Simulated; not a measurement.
# YTaBa2O6, PBE: a self-consistent calculation at fixed positions

Program: an electronic-structure code (development build), plane waves with its own PAW datasets. The cell is strained, with displaced atoms. It was generated, and needn't be a real material.

## Input

Lengths are in Å, energies in eV and positions fractional. Keys for the starting density, mixing and convergence are left out.

```yaml
crystal:
  lattice:
    - [0.011976, 4.055348, 4.156069]
    - [4.409266, 0.100688, 4.067358]
    - [4.63409, 4.191461, -0.124136]
  atoms:
    - { symbol: "Y", position: [0.97875, 0.024605, 0.993234] }
    - { symbol: Ta, position: [0.515661, 0.508182, 0.478914] }
    - { symbol: Ba, position: [0.23796, 0.264053, 0.229489] }
    - { symbol: Ba, position: [0.768067, 0.719267, 0.763261] }
    - { symbol: O, position: [0.754986, 0.263502, 0.289347] }
    - { symbol: O, position: [0.258535, 0.79551, 0.231871] }
    - { symbol: O, position: [0.210689, 0.747734, 0.758698] }
    - { symbol: O, position: [0.710484, 0.229381, 0.775305] }
    - { symbol: O, position: [0.293303, 0.198907, 0.765855] }
    - { symbol: O, position: [0.775993, 0.711716, 0.252239] }
kpoints:
  mp_grid: { grid: [4, 4, 4], shift: [0.0, 0.5, 0.5] }
magnetization:
  spin_polarized: false
scf:
  occupations: { method: fermi_dirac }
  lower_state_search: "off"
hamiltonian:
  pseudopotentials: { kind: paw }
  xc: pbe
basis:
  ecutwfc: 420
```

## Result

- Free energy: -29098.7796 eV per cell, -2909.8780 eV per atom (its zero depends on the PAW datasets)
- Energy extrapolated to zero smearing: -29098.7796 eV per cell
- Valence electrons: 80
- k-points at the start of the run: 32
- Spin: not polarised

Electrons near each atom are the smooth valence density's integral over a sphere (radii in Å: Y 1.40, Ta 1.40, Ba 1.40, O 0.95). The spheres may overlap, only waves up to 11 Å⁻¹ are summed, and the values aren't ionic charges.

| Atom | Electrons |
|---|---|
| Y 1 | 9.49 |
| Ta 2 | 11.48 |
| Ba 3 | 7.39 |
| Ba 4 | 7.37 |
| O 5 | 5.71 |
| O 6 | 5.71 |
| O 7 | 5.61 |
| O 8 | 5.77 |
| O 9 | 5.67 |
| O 10 | 5.75 |

Long-wave Fourier components of the smooth valence density, as the integral over the cell of the density times exp(-iG·r), in electrons:

| h k l | d, Å | Re | Im |
|---|---|---|---|
| 0 0 1 | 5.077 | 0.82 | -0.66 |
| 1 1 1 | 4.892 | -8.52 | 0.56 |
| 1 0 0 | 4.869 | -1.08 | 1.91 |
| 0 1 0 | 4.746 | -1.16 | -0.85 |
| 0 1 1 | 4.506 | 15.6 | 2.35 |
| 1 1 0 | 4.170 | 14.5 | -1.52 |
| 1 0 1 | 4.069 | 14.7 | -2.60 |
| 1 0 -1 | 3.138 | 10.1 | -1.18 |
| 1 1 2 | 3.106 | 10.8 | 3.49 |
| 1 2 1 | 2.989 | 9.40 | -2.71 |
| 1 -1 0 | 2.941 | 7.82 | -6.43 |
| 0 1 -1 | 2.922 | 9.51 | -3.43 |
| 2 1 1 | 2.902 | 8.74 | 1.63 |
| 0 1 2 | 2.756 | 1.68 | -2.35 |

This state isn't known to be the ground state.
